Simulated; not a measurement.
# Li8P8, PBE: a self-consistent calculation at fixed positions

Program: an electronic-structure code (development build), plane waves with its own PAW datasets. The cell is a known structure type with other elements put in, then strained and with its atoms displaced. It was generated, and needn't be a real material.

## Input

Lengths are in Å, energies in eV and positions fractional. Keys for the starting density, mixing and convergence are left out.

```yaml
crystal:
  lattice:
    - [5.601933, 0.03086, -0.008572]
    - [0.027928, 5.07252, -0.016962]
    - [0.823672, -0.026135, 9.262744]
  atoms:
    - { symbol: Li, position: [0.890255, 0.397989, 0.344592] }
    - { symbol: Li, position: [0.576483, 0.949288, 0.169724] }
    - { symbol: Li, position: [0.056141, 0.63349, 0.686589] }
    - { symbol: Li, position: [0.413528, 0.058893, 0.834192] }
    - { symbol: Li, position: [0.209237, 0.687541, 0.063463] }
    - { symbol: Li, position: [0.323853, 0.157507, 0.450672] }
    - { symbol: Li, position: [0.795255, 0.367689, 0.945333] }
    - { symbol: Li, position: [0.666243, 0.831007, 0.568958] }
    - { symbol: P, position: [0.981114, 0.877119, 0.318992] }
    - { symbol: P, position: [0.562872, 0.48636, 0.177264] }
    - { symbol: P, position: [0.057078, 0.057878, 0.702805] }
    - { symbol: P, position: [0.520763, 0.579502, 0.807453] }
    - { symbol: P, position: [0.177775, 0.168951, 0.095722] }
    - { symbol: P, position: [0.315316, 0.638692, 0.408808] }
    - { symbol: P, position: [0.807094, 0.82118, 0.91026] }
    - { symbol: P, position: [0.622638, 0.277704, 0.618149] }
kpoints:
  mp_grid: { grid: [3, 4, 2], shift: [0.5, 0.5, 0.0] }
magnetization:
  spin_polarized: false
scf:
  occupations: { method: fermi_dirac }
  lower_state_search: "off"
hamiltonian:
  pseudopotentials: { kind: paw }
  xc: pbe
basis:
  ecutwfc: 420
```

## Result

- Free energy: -7687.2704 eV per cell, -480.4544 eV per atom (its zero depends on the PAW datasets)
- Energy extrapolated to zero smearing: -7687.2365 eV per cell
- Valence electrons: 64
- k-points at the start of the run: 12
- Spin: not polarised

Electrons near each atom are the smooth valence density's integral over a sphere (radii in Å: Li 1.40, P 1.39). The spheres may overlap, only waves up to 11 Å⁻¹ are summed, and the values aren't ionic charges.

| Atom | Electrons |
|---|---|
| Li 1 | 2.73 |
| Li 2 | 2.81 |
| Li 3 | 2.92 |
| Li 4 | 2.94 |
| Li 5 | 2.81 |
| Li 6 | 2.80 |
| Li 7 | 3.00 |
| Li 8 | 2.82 |
| P 9 | 4.28 |
| P 10 | 4.27 |
| P 11 | 4.26 |
| P 12 | 4.55 |
| P 13 | 4.17 |
| P 14 | 4.30 |
| P 15 | 4.43 |
| P 16 | 4.35 |

Long-wave Fourier components of the smooth valence density, as its integral over the cell times exp(-iG·r), in electrons:

| h k l | d, Å | Re | Im |
|---|---|---|---|
| 0 0 1 | 9.264 | 0.95 | 1.25 |
| 1 0 0 | 5.580 | -2.26 | 0.82 |
| 0 1 0 | 5.072 | 0.55 | 2.68 |
| 1 0 1 | 4.976 | -4.06 | 0.46 |
| 0 0 2 | 4.632 | -3.14 | -0.26 |
| 1 0 -1 | 4.606 | 2.97 | 2.43 |
| 0 1 -1 | 4.462 | -0.80 | -1.05 |
| 0 1 1 | 4.437 | -0.08 | 2.28 |
| 1 1 0 | 3.775 | 2.73 | -1.05 |
| 1 -1 0 | 3.732 | 3.29 | -3.45 |
| 1 0 2 | 3.727 | -1.70 | 0.72 |
| 1 1 1 | 3.564 | -1.25 | -3.52 |
| 1 -1 1 | 3.540 | 2.86 | 0.74 |
| 1 1 -1 | 3.432 | 0.14 | -1.97 |

This state isn't known to be the ground state.
